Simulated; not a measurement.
# CaF6RhCs2, r2SCAN +U: a self-consistent calculation at fixed positions

Program: an electronic-structure code (development build), plane waves with its own PAW datasets. The cell is a known structure type with other elements put in, at an estimated volume. It was generated, and needn't be a real material.

## Input

Lengths are in Å, energies in eV and positions fractional. Keys for the starting density, mixing and convergence are left out.

```yaml
crystal:
  lattice:
    - [0.0, 4.46165, 4.46165]
    - [4.46165, 0.0, 4.46165]
    - [4.46165, 4.46165, 0.0]
  atoms:
    - { symbol: Ca, position: [0.5, 0.5, 0.5] }
    - { symbol: F, position: [0.776, 0.224, 0.224] }
    - { symbol: F, position: [0.224, 0.776, 0.224] }
    - { symbol: F, position: [0.224, 0.776, 0.776] }
    - { symbol: F, position: [0.776, 0.224, 0.776] }
    - { symbol: F, position: [0.224, 0.224, 0.776] }
    - { symbol: F, position: [0.776, 0.776, 0.224] }
    - { symbol: Rh, position: [0.0, 0.0, 0.0] }
    - { symbol: Cs, position: [0.25, 0.25, 0.25] }
    - { symbol: Cs, position: [0.75, 0.75, 0.75] }
kpoints:
  mp_grid: { grid: [4, 4, 4], shift: [0.0, 0.0, 0.0] }
magnetization:
  spin_polarized: false
scf:
  occupations: { method: gaussian, width: 0.0534 }
  lower_state_search: "off"
hamiltonian:
  pseudopotentials: { kind: paw }
  xc: r2scan
  hubbard:
    projectors: all-electron-ortho-atomic
    sites: [{ species: Rh, l: d, u: 1.89, j: 0.75 }]
basis:
  ecutwfc: 500
```

## Result

- Free energy: -24476.1881 eV per cell, -2447.6188 eV per atom (its zero depends on the PAW datasets)
- Energy extrapolated to zero smearing: -24476.1774 eV per cell
- Valence electrons: 87
- k-points at the start of the run: 8
- Spin: not polarised

Electrons near each atom are the smooth valence density's integral over a sphere (radii in Å: Ca 1.40, F 0.96, Rh 1.40, Cs 1.40). The spheres may overlap, only waves up to 11 Å⁻¹ are summed, and the values aren't ionic charges.

| Atom | Electrons |
|---|---|
| Ca 1 | 8.32 |
| F 2 | 6.75 |
| F 3 | 6.75 |
| F 4 | 6.75 |
| F 5 | 6.75 |
| F 6 | 6.75 |
| F 7 | 6.75 |
| Rh 8 | 16.67 |
| Cs 9 | 6.70 |
| Cs 10 | 6.70 |

Eigenvalues of the Hubbard occupation matrices (for one spin):

- Rh 8 4d: 0.41 0.41 0.99 0.99 0.99

Long-wave Fourier components of the smooth valence density, as its integral over the cell times exp(-iG·r), in electrons:

| h k l | d, Å | Re | Im |
|---|---|---|---|
| 0 1 0 | 5.152 | 12.9 | 0.00 |
| 1 0 0 | 5.152 | 12.9 | 0.00 |
| 0 0 1 | 5.152 | 12.9 | 0.00 |
| 1 1 1 | 5.152 | 12.9 | 0.00 |
| 0 1 1 | 4.462 | 23.5 | 0.00 |
| 1 0 1 | 4.462 | 23.5 | 0.00 |
| 1 1 0 | 4.462 | 23.5 | 0.00 |
| 1 2 1 | 3.155 | 13.3 | 0.00 |
| 1 -1 0 | 3.155 | 13.3 | 0.00 |
| 2 1 1 | 3.155 | 13.3 | 0.00 |
| 0 1 -1 | 3.155 | 13.3 | 0.00 |
| 1 0 -1 | 3.155 | 13.3 | 0.00 |
| 1 1 2 | 3.155 | 13.3 | 0.00 |
| 0 1 2 | 2.691 | 3.07 | 0.00 |

This state isn't known to be the ground state.
